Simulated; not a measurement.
# TeHf2O2, a composed functional with spin-orbit coupling: a self-consistent calculation at fixed positions

Program: an electronic-structure code (development build), plane waves with its own PAW datasets. The cell is a known structure type with other elements put in, then strained and with its atoms displaced. It was generated, and needn't be a real material.

## Input

Lengths are in Å, energies in eV and positions fractional. Keys for the starting density, mixing and convergence are left out.

```yaml
crystal:
  lattice:
    - [0.020376, 3.798611, -0.053199]
    - [3.894159, 0.020376, 0.012256]
    - [1.937842, 1.993816, -6.041665]
  atoms:
    - { symbol: Te, position: [0.992287, 0.017704, 0.001619] }
    - { symbol: Hf, position: [0.370349, 0.37302, 0.302358] }
    - { symbol: Hf, position: [0.625685, 0.686085, 0.714991] }
    - { symbol: O, position: [0.264572, 0.746779, 0.499062] }
    - { symbol: O, position: [0.733924, 0.279737, 0.482548] }
kpoints:
  mp_grid: { grid: [3, 3, 2], shift: [0, 0, 0] }
magnetization:
  noncollinear: true
  spin_orbit: true
scf:
  occupations: { method: fermi_dirac }
hamiltonian:
  pseudopotentials: { kind: paw_fr }
  xc:
    exchange: pbe
    correlation: pbe
    exx: [{ coeff: 0.391, omega: 0.458 }, { coeff: 0.123 }]
basis:
  ecutwfc: 420
```

## Result

The hybrid ran on the mesh above. Its free energy and density were then corrected to a 5×5×3 mesh, by adding the change that a PBE run showed between the two meshes.

- Free energy: -39547.6202 eV per cell, -7909.5240 eV per atom (its zero depends on the PAW datasets)
- Valence electrons: 80
- k-points at the start of the run: 10
- Spin: spinor wavefunctions, with every site's spin moment under 0.01 μB

Electrons near each atom are the smooth valence density's integral over a sphere (radii in Å: Te 1.40, Hf 1.40, O 0.95). The spheres may overlap, only waves up to 11 Å⁻¹ are summed, and the values aren't ionic charges.

| Atom | Electrons |
|---|---|
| Te 1 | 14.20 |
| Hf 2 | 23.79 |
| Hf 3 | 23.62 |
| O 4 | 5.75 |
| O 5 | 5.77 |

Long-wave Fourier components of the smooth valence density, as its integral over the cell times exp(-iG·r), in electrons:

| h k l | d, Å | Re | Im |
|---|---|---|---|
| 0 0 1 | 6.019 | -9.77 | -0.09 |
| 0 1 0 | 3.712 | -11.3 | 2.86 |
| 0 1 1 | 3.698 | -13.2 | 4.71 |
| 1 0 1 | 3.651 | -7.09 | 1.32 |
| 1 0 0 | 3.593 | -16.9 | 0.20 |
| 0 0 2 | 3.010 | -10.6 | 4.09 |
| 0 1 -1 | 2.804 | 41.0 | -5.19 |
| 1 0 2 | 2.798 | 38.7 | -3.03 |
| 0 1 2 | 2.785 | 37.0 | -9.74 |
| 1 1 1 | 2.733 | 31.8 | -7.82 |
| 1 0 -1 | 2.720 | 37.1 | 2.35 |
| 1 -1 0 | 2.704 | 31.4 | 6.92 |
| 1 1 2 | 2.503 | 6.22 | 2.39 |
| 1 -1 1 | 2.490 | 2.18 | 0.35 |

This state isn't known to be the ground state.
